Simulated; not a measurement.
# DyAg2, PBEsol: a self-consistent calculation at fixed positions

Program: an electronic-structure code (development build), plane waves with its own PAW datasets. The cell matches entry 1509788 of the Crystallography Open Database, at 0.972 times its volume per atom.

## Input

Lengths are in Å, energies in eV and positions fractional. Keys for the starting density, mixing and convergence are left out.

```yaml
crystal:
  lattice:
    - [-1.82422847, 1.82422847, 4.55091262]
    - [1.82422847, -1.82422847, 4.55091262]
    - [1.82422847, 1.82422847, -4.55091262]
  atoms:
    - { symbol: Dy, position: [0.0, 0.0, 0.0] }
    - { symbol: Ag, position: [0.327, 0.327, 0.0] }
    - { symbol: Ag, position: [0.673, 0.673, 0.0] }
kpoints:
  mp_grid: { grid: [5, 5, 7], shift: [0.5, 0.5, 0.5] }
magnetization:
  spin_polarized: false
scf:
  occupations: { method: methfessel_paxton, width: 0.0281 }
  lower_state_search: "off"
hamiltonian:
  pseudopotentials: { kind: paw }
  xc: pbesol
basis:
  ecutwfc: 420
```

## Result

- Free energy: -25537.6440 eV per cell, -8512.5480 eV per atom (its zero depends on the PAW datasets)
- Energy extrapolated to zero smearing: -25537.6432 eV per cell
- Valence electrons: 58
- k-points at the start of the run: 54
- Spin: not polarised

Electrons near each atom are the smooth valence density's integral over a sphere (radii in Å: Dy 1.40, Ag 1.40). The spheres may overlap, only waves up to 11 Å⁻¹ are summed, and the values aren't ionic charges.

| Atom | Electrons |
|---|---|
| Dy 1 | 17.97 |
| Ag 2 | 18.15 |
| Ag 3 | 18.15 |

Long-wave Fourier components of the smooth valence density, as its integral over the cell times exp(-iG·r), in electrons:

| h k l | d, Å | Re | Im |
|---|---|---|---|
| 1 1 -1 | 4.551 | -1.94 | 0.00 |
| 0 1 0 | 3.386 | 0.96 | 0.00 |
| 0 1 -1 | 3.386 | 0.96 | 0.00 |
| 1 0 0 | 3.386 | 0.96 | 0.00 |
| 1 0 -1 | 3.386 | 0.96 | 0.00 |
| 0 0 1 | 2.580 | 33.5 | 0.00 |
| 1 -1 0 | 2.580 | 33.5 | 0.00 |
| 1 2 -2 | 2.333 | 30.2 | 0.00 |
| 1 2 -1 | 2.333 | 30.2 | 0.00 |
| 2 1 -2 | 2.333 | 30.2 | 0.00 |
| 2 1 -1 | 2.333 | 30.2 | 0.00 |
| 2 2 -2 | 2.276 | 3.02 | 0.00 |
| 0 2 -1 | 2.244 | -0.93 | 0.00 |
| 1 1 0 | 2.244 | -0.93 | 0.00 |

This state isn't known to be the ground state.
